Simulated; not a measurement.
# Li6P2, a composed functional: a self-consistent calculation at fixed positions

Program: an electronic-structure code (development build), plane waves with its own PAW datasets. The cell is strained, with displaced atoms. It was generated, and needn't be a real material.

## Input

Lengths are in Å, energies in eV and positions fractional. Keys for the starting density, mixing and convergence are left out.

```yaml
crystal:
  lattice:
    - [4.315967, -0.013464, -0.075591]
    - [-2.169643, 3.7601, -0.03279]
    - [-0.135082, -0.145652, 7.716152]
  atoms:
    - { symbol: Li, position: [0.979331, 0.9579, 0.246315] }
    - { symbol: Li, position: [0.012963, 0.047509, 0.744703] }
    - { symbol: Li, position: [0.293869, 0.605283, 0.575574] }
    - { symbol: Li, position: [0.695035, 0.383329, 0.091] }
    - { symbol: Li, position: [0.359745, 0.686948, 0.939859] }
    - { symbol: Li, position: [0.67432, 0.34777, 0.430321] }
    - { symbol: P, position: [0.360959, 0.683142, 0.254297] }
    - { symbol: P, position: [0.637791, 0.338868, 0.736731] }
kpoints:
  mp_grid: { grid: [3, 3, 2], shift: [0, 0, 0] }
magnetization:
  spin_polarized: false
scf:
  occupations: { method: fermi_dirac }
hamiltonian:
  pseudopotentials: { kind: paw }
  xc: { exchange: pbe, correlation: pbe, exx: { coeff: 0.227 } }
basis:
  ecutwfc: 420
```

## Result

The hybrid ran on the mesh above. Its free energy and density were then corrected to a 5×5×3 mesh, by adding the change that a PBE run showed between the two meshes.

- Free energy: -2746.6919 eV per cell, -343.3365 eV per atom (its zero depends on the PAW datasets)
- Valence electrons: 28
- k-points at the start of the run: 10
- Spin: not polarised

Electrons near each atom are the smooth valence density's integral over a sphere (radii in Å: Li 1.40, P 1.39). The spheres may overlap, only waves up to 11 Å⁻¹ are summed, and the values aren't ionic charges.

| Atom | Electrons |
|---|---|
| Li 1 | 2.91 |
| Li 2 | 2.89 |
| Li 3 | 2.75 |
| Li 4 | 2.68 |
| Li 5 | 2.68 |
| Li 6 | 2.78 |
| P 7 | 4.51 |
| P 8 | 4.47 |

Long-wave Fourier components of the smooth valence density, as its integral over the cell times exp(-iG·r), in electrons:

| h k l | d, Å | Re | Im |
|---|---|---|---|
| 0 0 1 | 7.708 | -0.60 | -0.36 |
| 0 0 2 | 3.854 | -5.10 | -1.18 |
| 1 -1 0 | 3.752 | -1.50 | 0.01 |
| 0 1 0 | 3.751 | -3.84 | 0.23 |
| 1 0 0 | 3.728 | -3.05 | 0.28 |
| 0 1 -1 | 3.425 | -2.13 | 1.13 |
| 1 0 -1 | 3.423 | -0.22 | 0.10 |
| 1 -1 -1 | 3.389 | -0.42 | -0.25 |
| 1 -1 1 | 3.358 | 0.49 | 0.58 |
| 0 1 1 | 3.324 | 3.06 | 1.09 |
| 1 0 1 | 3.293 | -0.13 | 0.19 |
| 1 0 -2 | 2.748 | -3.68 | 0.20 |
| 0 1 -2 | 2.741 | -4.15 | -0.67 |
| 1 -1 -2 | 2.704 | -3.99 | 0.50 |

This state isn't known to be the ground state.
